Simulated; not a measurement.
# F6YPb, PBEsol: a self-consistent calculation at fixed positions

Program: an electronic-structure code (development build), plane waves with its own PAW datasets. The cell is disordered. It was generated, and needn't be a real material.

## Input

Lengths are in Å, energies in eV and positions fractional. Keys for the starting density, mixing and convergence are left out.

```yaml
crystal:
  lattice:
    - [6.298427, 0.56649, -0.76841]
    - [0.352312, 5.493209, -3.719809]
    - [0.00026, 1.167493, 4.343665]
  atoms:
    - { symbol: F, position: [0.915892, 0.627874, 0.467635] }
    - { symbol: F, position: [0.758862, 0.962925, 0.50401] }
    - { symbol: F, position: [0.757281, 0.791632, 0.999574] }
    - { symbol: F, position: [0.524446, 0.54177, 0.80912] }
    - { symbol: F, position: [0.523563, 0.752084, 0.397156] }
    - { symbol: F, position: [0.868206, 0.445911, 0.798107] }
    - { symbol: "Y", position: [0.187349, 0.962767, 0.949138] }
    - { symbol: Pb, position: [0.643512, 0.291811, 0.20643] }
kpoints:
  mp_grid: { grid: [3, 3, 4], shift: [0.5, 0.5, 0.0] }
magnetization:
  spin_polarized: false
scf:
  occupations: { method: gaussian, width: 0.2071 }
  lower_state_search: "off"
hamiltonian:
  pseudopotentials: { kind: paw }
  xc: pbesol
basis:
  ecutwfc: 420
```

## Result

- Free energy: -20341.4990 eV per cell, -2542.6874 eV per atom (its zero depends on the PAW datasets)
- Energy extrapolated to zero smearing: -20341.4048 eV per cell
- Valence electrons: 67
- k-points at the start of the run: 19
- Spin: not polarised

Electrons near each atom are the smooth valence density's integral over a sphere (radii in Å: F 0.96, Y 1.40, Pb 1.40). The spheres may overlap, only waves up to 11 Å⁻¹ are summed, and the values aren't ionic charges.

| Atom | Electrons |
|---|---|
| F 1 | 6.45 |
| F 2 | 6.48 |
| F 3 | 6.42 |
| F 4 | 6.53 |
| F 5 | 6.49 |
| F 6 | 6.47 |
| Y 7 | 8.34 |
| Pb 8 | 11.60 |

Long-wave Fourier components of the smooth valence density, as its integral over the cell times exp(-iG·r), in electrons:

| h k l | d, Å | Re | Im |
|---|---|---|---|
| 1 0 0 | 6.247 | -6.23 | 25.2 |
| 0 1 0 | 6.185 | -4.11 | 10.0 |
| 1 1 0 | 4.834 | 2.83 | -6.59 |
| 0 0 1 | 4.250 | 2.03 | -0.08 |
| 0 1 -1 | 4.170 | 5.55 | -0.07 |
| 1 -1 0 | 4.058 | 3.04 | -8.60 |
| 1 1 -1 | 3.734 | -0.39 | -5.21 |
| 1 0 -1 | 3.568 | -4.76 | -12.1 |
| 1 0 1 | 3.462 | 3.45 | 1.32 |
| 1 -1 1 | 3.252 | 4.32 | -5.52 |
| 2 0 0 | 3.123 | -3.35 | -2.94 |
| 0 2 0 | 3.093 | 1.76 | 6.84 |
| 0 1 1 | 3.079 | -2.25 | -10.7 |
| 2 1 0 | 3.005 | -22.7 | -4.71 |

This state isn't known to be the ground state.
